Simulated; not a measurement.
# Ba4Br4F4, r2SCAN: a self-consistent calculation at fixed positions

Program: an electronic-structure code (development build), plane waves with its own PAW datasets. The cell is a slab in vacuum. It was generated, and needn't be a real material.

## Input

Lengths are in Å, energies in eV and positions fractional. Keys for the starting density, mixing and convergence are left out.

```yaml
crystal:
  lattice:
    - [4.868575, 0.0, 0.0]
    - [-0.094918, 4.457735, 0.0]
    - [0.0, 0.0, 29.74036286]
  atoms:
    - { symbol: Ba, position: [0.280276, 0.271681, 0.42124793] }
    - { symbol: Ba, position: [0.318036, 0.303131, 0.67660449] }
    - { symbol: Ba, position: [0.745763, 0.765883, 0.32620287] }
    - { symbol: Ba, position: [0.792807, 0.773475, 0.57920174] }
    - { symbol: Br, position: [0.253915, 0.264154, 0.28580687] }
    - { symbol: Br, position: [0.287054, 0.290447, 0.53661044] }
    - { symbol: Br, position: [0.796626, 0.783566, 0.46236608] }
    - { symbol: Br, position: [0.826402, 0.811566, 0.71419313] }
    - { symbol: F, position: [0.757347, 0.251756, 0.37364694] }
    - { symbol: F, position: [0.801922, 0.296386, 0.62849137] }
    - { symbol: F, position: [0.264983, 0.763519, 0.37207776] }
    - { symbol: F, position: [0.299439, 0.806398, 0.62710798] }
kpoints:
  mp_grid: { grid: [4, 4, 1], shift: [0.5, 0.5, 0.0] }
magnetization:
  spin_polarized: false
scf:
  occupations: { method: fermi_dirac }
  lower_state_search: "off"
hamiltonian:
  pseudopotentials: { kind: paw }
  xc: r2scan
efield:
  axis: 3
  dipole_correction: true
  amplitude: -0.025
basis:
  ecutwfc: 500
```

## Result

- Free energy: -38296.9819 eV per cell, -3191.4152 eV per atom (its zero depends on the PAW datasets)
- Energy extrapolated to zero smearing: -38296.9819 eV per cell
- Valence electrons: 96
- k-points at the start of the run: 8
- Spin: not polarised

Electrons near each atom are the smooth valence density's integral over a sphere (radii in Å: Ba 1.40, Br 1.40, F 0.96). The spheres may overlap, only waves up to 11 Å⁻¹ are summed, and the values aren't ionic charges.

| Atom | Electrons |
|---|---|
| Ba 1 | 7.30 |
| Ba 2 | 7.29 |
| Ba 3 | 7.30 |
| Ba 4 | 7.29 |
| Br 5 | 6.10 |
| Br 6 | 6.12 |
| Br 7 | 6.12 |
| Br 8 | 6.11 |
| F 9 | 6.72 |
| F 10 | 6.72 |
| F 11 | 6.72 |
| F 12 | 6.72 |

Long-wave Fourier components of the smooth valence density, as the integral over the cell of the density times exp(-iG·r), in electrons:

| h k l | d, Å | Re | Im |
|---|---|---|---|
| 0 0 1 | 29.740 | -62.3 | 0.10 |
| 0 0 2 | 14.870 | -1.76 | 0.24 |
| 0 0 3 | 9.914 | 34.4 | -0.66 |
| 0 0 4 | 7.435 | -23.6 | 0.52 |
| 0 0 5 | 5.948 | 3.80 | 0.11 |
| 0 0 6 | 4.957 | 1.59 | -0.51 |
| 1 0 0 | 4.867 | 0.14 | -0.24 |
| 1 0 1 | 4.804 | -2.46 | 1.36 |
| 1 0 -1 | 4.804 | 2.78 | -1.39 |
| 1 0 2 | 4.626 | 0.30 | -0.54 |
| 1 0 -2 | 4.626 | -0.20 | 0.93 |
| 0 1 0 | 4.458 | 0.83 | -0.16 |
| 0 1 1 | 4.409 | -2.54 | 0.17 |
| 0 1 -1 | 4.409 | 2.12 | -0.27 |

This state isn't known to be the ground state.
